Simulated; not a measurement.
# O8Cr3K, PBE: a self-consistent calculation at fixed positions

Program: an electronic-structure code (development build), plane waves with its own PAW datasets. The cell matches entry 1528206 of the Crystallography Open Database, at 1.044 times its volume per atom.

## Input

Lengths are in Å, energies in eV and positions fractional. Keys for the starting density, mixing and convergence are left out.

```yaml
crystal:
  lattice:
    - [4.358131, 2.772203, 0.0]
    - [4.358131, -2.772203, 0.0]
    - [0.897553, 0.0, -7.698458]
  atoms:
    - { symbol: O, position: [0.225, 0.225, 0.449] }
    - { symbol: O, position: [0.775, 0.775, 0.551] }
    - { symbol: O, position: [0.274, 0.774, 0.685] }
    - { symbol: O, position: [0.226, 0.726, 0.315] }
    - { symbol: O, position: [0.726, 0.226, 0.315] }
    - { symbol: O, position: [0.774, 0.274, 0.685] }
    - { symbol: Cr, position: [0.0, 0.0, 0.5] }
    - { symbol: Cr, position: [0.625, 0.625, 0.707] }
    - { symbol: Cr, position: [0.375, 0.375, 0.293] }
    - { symbol: K, position: [0.0, 0.0, 0.0] }
    - { symbol: O, position: [0.682, 0.682, 0.892] }
    - { symbol: O, position: [0.318, 0.318, 0.108] }
kpoints:
  mp_grid: { grid: [4, 4, 3], shift: [0.5, 0.5, 0.0] }
magnetization:
  spin_polarized: false
scf:
  occupations: { method: fermi_dirac }
  lower_state_search: "off"
hamiltonian:
  pseudopotentials: { kind: paw }
  xc: pbe
basis:
  ecutwfc: 420
```

## Result

- Free energy: -16212.5770 eV per cell, -1351.0481 eV per atom (its zero depends on the PAW datasets)
- Energy extrapolated to zero smearing: -16212.4350 eV per cell
- Valence electrons: 99
- k-points at the start of the run: 16
- Spin: not polarised

Electrons near each atom are the smooth valence density's integral over a sphere (radii in Å: O 0.95, Cr 1.40, K 1.40). The spheres may overlap, only waves up to 11 Å⁻¹ are summed, and the values aren't ionic charges.

| Atom | Electrons |
|---|---|
| O 1 | 5.69 |
| O 2 | 5.69 |
| O 3 | 5.71 |
| O 4 | 5.71 |
| O 5 | 5.71 |
| O 6 | 5.71 |
| Cr 7 | 13.80 |
| Cr 8 | 16.93 |
| Cr 9 | 16.93 |
| K 10 | 7.82 |
| O 11 | 5.72 |
| O 12 | 5.72 |

Long-wave Fourier components of the smooth valence density, as its integral over the cell times exp(-iG·r), in electrons:

| h k l | d, Å | Re | Im |
|---|---|---|---|
| 0 0 1 | 7.699 | -22.9 | 0.00 |
| 0 1 0 | 4.669 | -0.69 | 0.00 |
| 1 0 0 | 4.669 | -0.69 | 0.00 |
| 1 1 0 | 4.329 | 20.7 | 0.00 |
| 0 1 1 | 4.107 | -29.1 | 0.00 |
| 1 0 1 | 4.107 | -29.1 | 0.00 |
| 1 1 1 | 3.975 | 21.7 | 0.00 |
| 0 1 -1 | 3.886 | 18.0 | 0.00 |
| 1 0 -1 | 3.886 | 18.0 | 0.00 |
| 0 0 2 | 3.849 | -5.07 | 0.00 |
| 1 1 -1 | 3.599 | -36.5 | 0.00 |
| 1 0 2 | 3.066 | 30.1 | 0.00 |
| 0 1 2 | 3.066 | 30.1 | 0.00 |
| 1 1 2 | 3.058 | -10.6 | 0.00 |

This state isn't known to be the ground state.
